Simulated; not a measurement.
# TlLu3, HSE06: a self-consistent calculation at fixed positions

Program: an electronic-structure code (development build), plane waves with its own PAW datasets. The cell is a known structure type with other elements put in, then strained and with its atoms displaced. It was generated, and needn't be a real material.

## Input

Lengths are in Å, energies in eV and positions fractional. Keys for the starting density, mixing and convergence are left out.

```yaml
crystal:
  lattice:
    - [4.826786, -0.040857, -0.02711]
    - [-0.040857, 4.762613, -0.06958]
    - [-0.02711, -0.06958, 4.66995]
  atoms:
    - { symbol: Tl, position: [0.954477, 0.031593, 0.030819] }
    - { symbol: Lu, position: [0.920767, 0.503858, 0.527065] }
    - { symbol: Lu, position: [0.42018, 0.074282, 0.554656] }
    - { symbol: Lu, position: [0.460316, 0.53543, 0.981755] }
kpoints:
  mp_grid: { grid: [2, 2, 2], shift: [0, 0, 0] }
magnetization:
  spin_polarized: false
scf:
  occupations: { method: fermi_dirac }
hamiltonian:
  pseudopotentials: { kind: paw }
  xc: hse06
basis:
  ecutwfc: 420
```

## Result

The hybrid ran on the mesh above. Its free energy and density were then corrected to a 4×4×4 mesh, by adding the change that a PBE run showed between the two meshes.

- Free energy: -55644.0864 eV per cell, -13911.0216 eV per atom (its zero depends on the PAW datasets)
- Valence electrons: 88
- k-points at the start of the run: 8
- Spin: not polarised

Electrons near each atom are the smooth valence density's integral over a sphere (radii in Å: Tl 1.40, Lu 1.40). The spheres may overlap, only waves up to 11 Å⁻¹ are summed, and the values aren't ionic charges.

| Atom | Electrons |
|---|---|
| Tl 1 | 11.44 |
| Lu 2 | 22.86 |
| Lu 3 | 22.88 |
| Lu 4 | 22.88 |

Long-wave Fourier components of the smooth valence density, as its integral over the cell times exp(-iG·r), in electrons:

| h k l | d, Å | Re | Im |
|---|---|---|---|
| 1 0 0 | 4.826 | -10.8 | -2.43 |
| 0 1 0 | 4.761 | -13.0 | -6.32 |
| 0 0 1 | 4.668 | -9.82 | 11.1 |
| 1 -1 0 | 3.419 | -2.89 | -12.2 |
| 0 1 -1 | 3.384 | -9.39 | 11.0 |
| 1 0 -1 | 3.375 | -13.3 | 3.56 |
| 1 1 0 | 3.360 | -8.31 | -7.72 |
| 1 0 1 | 3.336 | -8.43 | -8.73 |
| 0 1 1 | 3.285 | -5.47 | 8.51 |
| 1 -1 1 | 2.775 | 48.2 | 26.0 |
| 1 1 -1 | 2.766 | 50.4 | 16.1 |
| 1 -1 -1 | 2.741 | 36.5 | 35.5 |
| 1 1 1 | 2.690 | 52.3 | 1.56 |
| 2 0 0 | 2.413 | 33.4 | 34.7 |

This state isn't known to be the ground state.
